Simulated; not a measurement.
# LaIn3, PBE: a self-consistent calculation at fixed positions

Program: an electronic-structure code (development build), plane waves with its own PAW datasets. The cell is a known structure type with other elements put in, then strained and with its atoms displaced. It was generated, and needn't be a real material.

## Input

Lengths are in Å, energies in eV and positions fractional. Keys for the starting density, mixing and convergence are left out.

```yaml
crystal:
  lattice:
    - [4.755612, 0.001216, -0.054264]
    - [0.001216, 4.758614, 0.054813]
    - [-0.054264, 0.054813, 4.718931]
  atoms:
    - { symbol: La, position: [0.084096, 0.983234, 0.952276] }
    - { symbol: In, position: [0.094304, 0.523383, 0.564471] }
    - { symbol: In, position: [0.468188, 0.989047, 0.466271] }
    - { symbol: In, position: [0.552161, 0.535762, 0.024105] }
kpoints:
  mp_grid: { grid: [4, 4, 4], shift: [0.5, 0.5, 0.0] }
magnetization:
  spin_polarized: false
scf:
  occupations: { method: fermi_dirac }
  lower_state_search: "off"
hamiltonian:
  pseudopotentials: { kind: paw }
  xc: pbe
basis:
  ecutwfc: 420
```

## Result

- Free energy: -23044.1770 eV per cell, -5761.0443 eV per atom (its zero depends on the PAW datasets)
- Energy extrapolated to zero smearing: -23044.1403 eV per cell
- Valence electrons: 50
- k-points at the start of the run: 32
- Spin: not polarised

Electrons near each atom are the smooth valence density's integral over a sphere (radii in Å: La 1.40, In 1.40). The spheres may overlap, only waves up to 11 Å⁻¹ are summed, and the values aren't ionic charges.

| Atom | Electrons |
|---|---|
| La 1 | 8.37 |
| In 2 | 11.56 |
| In 3 | 11.55 |
| In 4 | 11.48 |

Long-wave Fourier components of the smooth valence density, as its integral over the cell times exp(-iG·r), in electrons:

| h k l | d, Å | Re | Im |
|---|---|---|---|
| 0 1 0 | 4.758 | -2.79 | 5.22 |
| 1 0 0 | 4.755 | -5.08 | -8.01 |
| 0 0 1 | 4.717 | -2.50 | 2.44 |
| 0 1 1 | 3.389 | -4.30 | -1.70 |
| 1 0 -1 | 3.388 | -4.89 | -0.65 |
| 1 1 0 | 3.365 | -2.75 | -2.94 |
| 1 -1 0 | 3.362 | -3.70 | -1.23 |
| 0 1 -1 | 3.312 | -3.83 | 2.98 |
| 1 0 1 | 3.311 | 0.28 | 12.9 |
| 1 -1 -1 | 2.781 | 23.0 | -3.20 |
| 1 1 1 | 2.739 | 17.5 | -7.97 |
| 1 1 -1 | 2.739 | 22.3 | -6.75 |
| 1 -1 1 | 2.696 | 20.5 | -5.57 |
| 0 2 0 | 2.379 | 19.2 | -2.95 |

This state isn't known to be the ground state.
